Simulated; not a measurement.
# F6Br2, r2SCAN: a self-consistent calculation at fixed positions

Program: an electronic-structure code (development build), plane waves with its own PAW datasets. The cell is strained, with displaced atoms. It was generated, and needn't be a real material.

## Input

Lengths are in Å, energies in eV and positions fractional. Keys for the starting density, mixing and convergence are left out.

```yaml
crystal:
  lattice:
    - [2.584932, 3.555246, 0.000246]
    - [2.587538, -3.557142, -0.000336]
    - [0.000112, -0.000527, -6.448659]
  atoms:
    - { symbol: F, position: [0.142462, 0.875502, 0.051615] }
    - { symbol: F, position: [0.876339, 0.119689, 0.523351] }
    - { symbol: F, position: [0.572587, 0.449823, 0.787107] }
    - { symbol: F, position: [0.425468, 0.561353, 0.268198] }
    - { symbol: F, position: [0.237564, 0.759861, 0.69544] }
    - { symbol: F, position: [0.761835, 0.23285, 0.186108] }
    - { symbol: Br, position: [0.332673, 0.650796, 0.918263] }
    - { symbol: Br, position: [0.642324, 0.333759, 0.434296] }
kpoints:
  mp_grid: { grid: [4, 4, 3], shift: [0.5, 0.5, 0.0] }
magnetization:
  spin_polarized: false
scf:
  occupations: { method: cold, width: 0.1238 }
  lower_state_search: "off"
hamiltonian:
  pseudopotentials: { kind: paw }
  xc: r2scan
basis:
  ecutwfc: 500
```

## Result

- Free energy: -10433.0580 eV per cell, -1304.1322 eV per atom (its zero depends on the PAW datasets)
- Energy extrapolated to zero smearing: -10433.0580 eV per cell
- Valence electrons: 56
- k-points at the start of the run: 24
- Spin: not polarised

Electrons near each atom are the smooth valence density's integral over a sphere (radii in Å: F 0.96, Br 1.40). The spheres may overlap, only waves up to 11 Å⁻¹ are summed, and the values aren't ionic charges.

| Atom | Electrons |
|---|---|
| F 1 | 6.79 |
| F 2 | 6.79 |
| F 3 | 6.79 |
| F 4 | 6.71 |
| F 5 | 6.85 |
| F 6 | 6.69 |
| Br 7 | 8.03 |
| Br 8 | 7.11 |

Long-wave Fourier components of the smooth valence density, as its integral over the cell times exp(-iG·r), in electrons:

| h k l | d, Å | Re | Im |
|---|---|---|---|
| 0 0 1 | 6.449 | 0.69 | -0.75 |
| 0 1 0 | 4.185 | -6.00 | 0.38 |
| 1 0 0 | 4.182 | -6.34 | -0.88 |
| 1 -1 0 | 3.556 | -6.27 | 0.53 |
| 0 1 1 | 3.510 | -8.21 | 6.57 |
| 0 1 -1 | 3.510 | 6.27 | 9.03 |
| 1 0 -1 | 3.509 | -6.69 | -7.57 |
| 1 0 1 | 3.509 | 5.10 | -8.41 |
| 0 0 2 | 3.224 | -5.22 | -4.09 |
| 1 -1 -1 | 3.114 | -5.41 | -6.85 |
| 1 -1 1 | 3.114 | 4.08 | -6.52 |
| 1 1 0 | 2.586 | 32.6 | -0.10 |
| 0 1 2 | 2.554 | 13.9 | -10.0 |
| 0 1 -2 | 2.554 | 12.1 | 6.88 |

This state isn't known to be the ground state.
